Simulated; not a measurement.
# Li2Nb2O6, HSE06: a self-consistent calculation at fixed positions

Program: an electronic-structure code (development build), plane waves with its own PAW datasets. The cell is strained, with displaced atoms. It was generated, and needn't be a real material.

## Input

Lengths are in Å, energies in eV and positions fractional. Keys for the starting density, mixing and convergence are left out.

```yaml
crystal:
  lattice:
    - [2.627665, 4.49436, -0.016735]
    - [-2.702742, 4.537705, 0.120718]
    - [-0.095975, -2.957836, 4.549305]
  atoms:
    - { symbol: Li, position: [0.26603, 0.289358, 0.853689] }
    - { symbol: Li, position: [0.784974, 0.789238, 0.358013] }
    - { symbol: Nb, position: [0.004775, 0.999918, 0.021467] }
    - { symbol: Nb, position: [0.528736, 0.509295, 0.547686] }
    - { symbol: O, position: [0.163318, 0.36323, 0.256909] }
    - { symbol: O, position: [0.758013, 0.148866, 0.24884] }
    - { symbol: O, position: [0.352544, 0.743499, 0.240134] }
    - { symbol: O, position: [0.253819, 0.862219, 0.744158] }
    - { symbol: O, position: [0.842388, 0.641658, 0.721573] }
    - { symbol: O, position: [0.622627, 0.246562, 0.732775] }
kpoints:
  mp_grid: { grid: [3, 3, 2], shift: [0, 0, 0] }
magnetization:
  spin_polarized: false
scf:
  occupations: { method: fermi_dirac, width: 0.0123 }
hamiltonian:
  pseudopotentials: { kind: paw }
  xc: hse06
basis:
  ecutwfc: 420
```

## Result

The hybrid ran on the mesh above. Its free energy and density were then corrected to a 4×4×4 mesh, by adding the change that a PBE run showed between the two meshes.

- Free energy: -12931.5100 eV per cell, -1293.1510 eV per atom (its zero depends on the PAW datasets)
- Valence electrons: 68
- k-points at the start of the run: 10
- Spin: not polarised

Electrons near each atom are the smooth valence density's integral over a sphere (radii in Å: Li 1.40, Nb 1.40, O 0.95). The spheres may overlap, only waves up to 11 Å⁻¹ are summed, and the values aren't ionic charges.

| Atom | Electrons |
|---|---|
| Li 1 | 2.91 |
| Li 2 | 2.85 |
| Nb 3 | 11.86 |
| Nb 4 | 12.50 |
| O 5 | 5.75 |
| O 6 | 5.80 |
| O 7 | 5.82 |
| O 8 | 5.78 |
| O 9 | 5.92 |
| O 10 | 5.87 |

Long-wave Fourier components of the smooth valence density, as its integral over the cell times exp(-iG·r), in electrons:

| h k l | d, Å | Re | Im |
|---|---|---|---|
| 0 0 1 | 4.579 | -1.36 | 1.33 |
| 0 1 0 | 4.454 | -0.32 | 0.37 |
| 1 0 0 | 4.282 | -0.82 | 0.48 |
| 1 1 -1 | 4.261 | -0.33 | 1.07 |
| 1 0 -1 | 3.856 | 18.2 | -0.24 |
| 1 1 0 | 3.812 | 17.8 | 0.03 |
| 0 1 -1 | 3.736 | 18.1 | 0.70 |
| 0 1 1 | 2.833 | 9.72 | -5.10 |
| 1 1 -2 | 2.704 | 8.38 | 6.10 |
| 1 0 1 | 2.700 | 7.93 | -7.84 |
| 1 -1 0 | 2.662 | 4.71 | -0.90 |
| 1 2 -1 | 2.638 | 3.94 | 0.81 |
| 2 1 -1 | 2.603 | 2.34 | 1.93 |
| 1 0 -2 | 2.388 | -0.28 | -0.64 |

This state isn't known to be the ground state.
